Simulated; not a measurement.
# Eu, PBE0: a self-consistent calculation at fixed positions

Program: an electronic-structure code (development build), plane waves with its own PAW datasets. The cell is a known structure type with other elements put in, at an estimated volume. It was generated, and needn't be a real material.

## Input

Lengths are in Å, energies in eV and positions fractional. Keys for the starting density, mixing and convergence are left out.

```yaml
crystal:
  lattice:
    - [0.0, 3.103248, 3.103248]
    - [3.103248, 0.0, 3.103248]
    - [3.103248, 3.103248, 0.0]
  atoms:
    - { symbol: Eu, position: [0.0, 0.0, 0.0] }
kpoints:
  mp_grid: { grid: [3, 3, 3], shift: [0, 0, 0] }
magnetization:
  spin_polarized: false
scf:
  occupations: { method: fermi_dirac, width: 0.0228 }
hamiltonian:
  pseudopotentials: { kind: paw }
  xc: pbe0
basis:
  ecutwfc: 420
```

## Result

The hybrid ran on the mesh above. Its free energy and density were then corrected to a 5×5×5 mesh, by adding the change that a PBE run showed between the two meshes.

- Free energy: -8757.7361 eV per cell, -8757.7361 eV per atom (its zero depends on the PAW datasets)
- Valence electrons: 17
- Spin: not polarised

Electrons near each atom are the smooth valence density's integral over a sphere (radii in Å: Eu 1.40). The spheres may overlap, only waves up to 11 Å⁻¹ are summed, and the values aren't ionic charges.

| Atom | Electrons |
|---|---|
| Eu 1 | 14.45 |

Long-wave Fourier components of the smooth valence density, as its integral over the cell times exp(-iG·r), in electrons:

| h k l | d, Å | Re | Im |
|---|---|---|---|
| 0 0 1 | 3.583 | 10.8 | 0.00 |
| 0 1 0 | 3.583 | 10.8 | 0.00 |
| 1 0 0 | 3.583 | 10.9 | 0.00 |
| 1 1 1 | 3.583 | 10.8 | 0.00 |
| 0 1 1 | 3.103 | 9.83 | 0.00 |
| 1 0 1 | 3.103 | 9.83 | 0.00 |
| 1 1 0 | 3.103 | 9.83 | 0.00 |
| 0 1 -1 | 2.194 | 6.87 | 0.00 |
| 1 0 -1 | 2.194 | 6.86 | 0.00 |
| 1 1 2 | 2.194 | 6.87 | 0.00 |
| 1 -1 0 | 2.194 | 6.86 | 0.00 |
| 1 2 1 | 2.194 | 6.87 | 0.00 |
| 2 1 1 | 2.194 | 6.86 | 0.00 |
| 0 1 2 | 1.871 | 5.31 | 0.00 |

This state isn't known to be the ground state.
